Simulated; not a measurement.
# SbBr3, PBE: a self-consistent calculation at fixed positions

Program: an electronic-structure code (development build), plane waves with its own PAW datasets. The cell is a known structure type with other elements put in, then strained and with its atoms displaced. It was generated, and needn't be a real material.

## Input

Lengths are in Å, energies in eV and positions fractional. Keys for the starting density, mixing and convergence are left out.

```yaml
crystal:
  lattice:
    - [5.528672, -0.05611, -0.06574]
    - [-0.034729, 3.486527, 0.014763]
    - [-0.071231, 0.025844, 5.846647]
  atoms:
    - { symbol: Sb, position: [0.045062, 0.938791, 0.962626] }
    - { symbol: Br, position: [0.451544, 0.432593, 0.140545] }
    - { symbol: Br, position: [0.008666, 0.387079, 0.533537] }
    - { symbol: Br, position: [0.445113, 0.937706, 0.629202] }
kpoints:
  mp_grid: { grid: [3, 5, 3], shift: [0.5, 0.0, 0.0] }
magnetization:
  spin_polarized: false
scf:
  occupations: { method: fermi_dirac }
  lower_state_search: "off"
hamiltonian:
  pseudopotentials: { kind: paw }
  xc: pbe
basis:
  ecutwfc: 420
```

## Result

- Free energy: -14833.5225 eV per cell, -3708.3806 eV per atom (its zero depends on the PAW datasets)
- Energy extrapolated to zero smearing: -14833.4668 eV per cell
- Valence electrons: 36
- k-points at the start of the run: 23
- Spin: not polarised

Electrons near each atom are the smooth valence density's integral over a sphere (radii in Å: Sb 1.40, Br 1.40). The spheres may overlap, only waves up to 11 Å⁻¹ are summed, and the values aren't ionic charges.

| Atom | Electrons |
|---|---|
| Sb 1 | 12.66 |
| Br 2 | 5.96 |
| Br 3 | 5.98 |
| Br 4 | 5.93 |

Long-wave Fourier components of the smooth valence density, as its integral over the cell times exp(-iG·r), in electrons:

| h k l | d, Å | Re | Im |
|---|---|---|---|
| 0 0 1 | 5.845 | 6.38 | 3.88 |
| 1 0 0 | 5.527 | 6.83 | -7.17 |
| 1 0 -1 | 4.065 | 5.17 | -6.02 |
| 1 0 1 | 3.969 | 6.65 | 0.95 |
| 0 1 0 | 3.486 | 6.25 | 1.16 |
| 0 1 1 | 3.005 | 4.47 | 8.82 |
| 0 1 -1 | 2.983 | 8.56 | -1.77 |
| 1 -1 0 | 2.975 | 4.78 | -3.64 |
| 0 0 2 | 2.923 | 9.49 | -2.56 |
| 1 1 0 | 2.922 | 6.43 | -0.79 |
| 2 0 0 | 2.763 | 13.1 | -1.67 |
| 1 -1 -1 | 2.673 | 9.91 | -4.29 |
| 1 -1 1 | 2.630 | 10.8 | -8.42 |
| 1 1 -1 | 2.620 | 8.97 | 4.75 |

This state isn't known to be the ground state.
